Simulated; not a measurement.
# B2Cu2Lu2, r2SCAN: a self-consistent calculation at fixed positions

Program: an electronic-structure code (development build), plane waves with its own PAW datasets. The cell is a known structure type with other elements put in, then strained and with its atoms displaced. It was generated, and needn't be a real material.

## Input

Lengths are in Å, energies in eV and positions fractional. Keys for the starting density, mixing and convergence are left out.

```yaml
crystal:
  lattice:
    - [1.704886, 3.480262, 0.005834]
    - [-1.933867, 3.612465, -0.083146]
    - [0.151675, -0.076087, 6.794594]
  atoms:
    - { symbol: B, position: [0.337607, 0.335995, 0.710988] }
    - { symbol: B, position: [0.69168, 0.58438, 0.252112] }
    - { symbol: Cu, position: [0.330342, 0.330998, 0.271854] }
    - { symbol: Cu, position: [0.647234, 0.672567, 0.735388] }
    - { symbol: Lu, position: [0.03396, 0.951463, 0.994251] }
    - { symbol: Lu, position: [0.985254, 0.981317, 0.477181] }
kpoints:
  mp_grid: { grid: [6, 5, 3], shift: [0.5, 0.0, 0.0] }
magnetization:
  spin_polarized: false
scf:
  occupations: { method: fermi_dirac }
  lower_state_search: "off"
hamiltonian:
  pseudopotentials: { kind: paw }
  xc: r2scan
basis:
  ecutwfc: 500
```

## Result

- Free energy: -43063.4460 eV per cell, -7177.2410 eV per atom (its zero depends on the PAW datasets)
- Energy extrapolated to zero smearing: -43063.3895 eV per cell
- Valence electrons: 94
- k-points at the start of the run: 45
- Spin: not polarised

Electrons near each atom are the smooth valence density's integral over a sphere (radii in Å: B 1.15, Cu 1.40, Lu 1.40). The spheres may overlap, only waves up to 11 Å⁻¹ are summed, and the values aren't ionic charges.

| Atom | Electrons |
|---|---|
| B 1 | 2.62 |
| B 2 | 2.67 |
| Cu 3 | 19.08 |
| Cu 4 | 18.89 |
| Lu 5 | 22.87 |
| Lu 6 | 23.11 |

Long-wave Fourier components of the smooth valence density, as its integral over the cell times exp(-iG·r), in electrons:

| h k l | d, Å | Re | Im |
|---|---|---|---|
| 0 0 1 | 6.788 | -4.59 | -2.43 |
| 1 1 0 | 3.539 | 21.1 | 4.56 |
| 0 0 2 | 3.394 | 2.91 | 7.17 |
| 0 1 0 | 3.323 | 18.6 | 7.19 |
| 1 1 -1 | 3.164 | -21.4 | -2.10 |
| 1 0 0 | 3.144 | 17.4 | -3.11 |
| 1 1 1 | 3.113 | 25.8 | -3.61 |
| 0 1 -1 | 3.046 | 24.9 | 5.12 |
| 0 1 1 | 2.926 | -22.1 | 2.90 |
| 1 0 1 | 2.887 | -19.4 | -7.88 |
| 1 0 -1 | 2.820 | 22.7 | -0.42 |
| 1 1 -2 | 2.474 | 47.6 | 0.97 |
| 0 1 -2 | 2.437 | 37.7 | 1.19 |
| 1 1 2 | 2.426 | 35.6 | 10.0 |

This state isn't known to be the ground state.
